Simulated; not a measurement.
# S2Se4Cs4, a composed functional: a self-consistent calculation at fixed positions

Program: an electronic-structure code (development build), plane waves with its own PAW datasets. The cell is a known structure type with other elements put in, then strained and with its atoms displaced. It was generated, and needn't be a real material.

## Input

Lengths are in Å, energies in eV and positions fractional. Keys for the starting density, mixing and convergence are left out.

```yaml
crystal:
  lattice:
    - [0.257332, -0.064376, 7.239723]
    - [7.717322, 0.145444, 0.292174]
    - [3.867246, 7.095261, -3.542749]
  atoms:
    - { symbol: S, position: [0.307376, 0.985856, 0.039632] }
    - { symbol: S, position: [0.776673, 0.008823, 0.99214] }
    - { symbol: Se, position: [0.901992, 0.241581, 0.810512] }
    - { symbol: Se, position: [0.133273, 0.695573, 0.203912] }
    - { symbol: Se, position: [0.600451, 0.056863, 0.215627] }
    - { symbol: Se, position: [0.429352, 0.89153, 0.832075] }
    - { symbol: Cs, position: [0.13574, 0.228005, 0.28896] }
    - { symbol: Cs, position: [0.820524, 0.793134, 0.714998] }
    - { symbol: Cs, position: [0.306255, 0.49892, 0.65499] }
    - { symbol: Cs, position: [0.667166, 0.482446, 0.309713] }
kpoints:
  mp_grid: { grid: [3, 3, 3], shift: [0.5, 0.0, 0.0] }
magnetization:
  spin_polarized: false
scf:
  occupations: { method: gaussian, width: 0.0399 }
  lower_state_search: "off"
hamiltonian:
  pseudopotentials: { kind: paw }
  xc: { exchange: { b88: 0.51, pbe: 0.49 }, correlation: pbe }
basis:
  ecutwfc: 420
```

## Result

- Free energy: -46441.2474 eV per cell, -4644.1247 eV per atom (its zero depends on the PAW datasets)
- Energy extrapolated to zero smearing: -46441.2474 eV per cell
- Valence electrons: 112
- k-points at the start of the run: 14
- Spin: not polarised

Electrons near each atom are the smooth valence density's integral over a sphere (radii in Å: S 1.32, Se 1.40, Cs 1.40). The spheres may overlap, only waves up to 11 Å⁻¹ are summed, and the values aren't ionic charges.

| Atom | Electrons |
|---|---|
| S 1 | 5.07 |
| S 2 | 5.07 |
| Se 3 | 14.93 |
| Se 4 | 14.91 |
| Se 5 | 14.92 |
| Se 6 | 14.84 |
| Cs 7 | 6.69 |
| Cs 8 | 6.69 |
| Cs 9 | 6.70 |
| Cs 10 | 6.70 |

Long-wave Fourier components of the smooth valence density, as its integral over the cell times exp(-iG·r), in electrons:

| h k l | d, Å | Re | Im |
|---|---|---|---|
| 0 0 1 | 6.985 | 20.7 | -3.77 |
| 0 1 1 | 6.857 | 23.5 | 5.29 |
| 0 1 0 | 6.632 | 20.2 | 2.60 |
| 1 0 -1 | 6.472 | 4.18 | -1.32 |
| 1 0 0 | 6.363 | -2.65 | 0.61 |
| 1 1 0 | 5.473 | -1.54 | 0.75 |
| 1 -1 -1 | 5.083 | 0.00 | -3.55 |
| 1 1 1 | 4.334 | 25.8 | -2.65 |
| 1 1 -1 | 4.283 | -26.0 | -6.91 |
| 1 -1 -2 | 4.192 | 29.7 | -4.35 |
| 0 1 2 | 4.056 | 8.61 | 5.39 |
| 1 -1 0 | 4.033 | -32.5 | 14.6 |
| 1 0 -2 | 3.952 | 5.57 | -0.88 |
| 0 1 -1 | 3.917 | 14.2 | 0.05 |

This state isn't known to be the ground state.
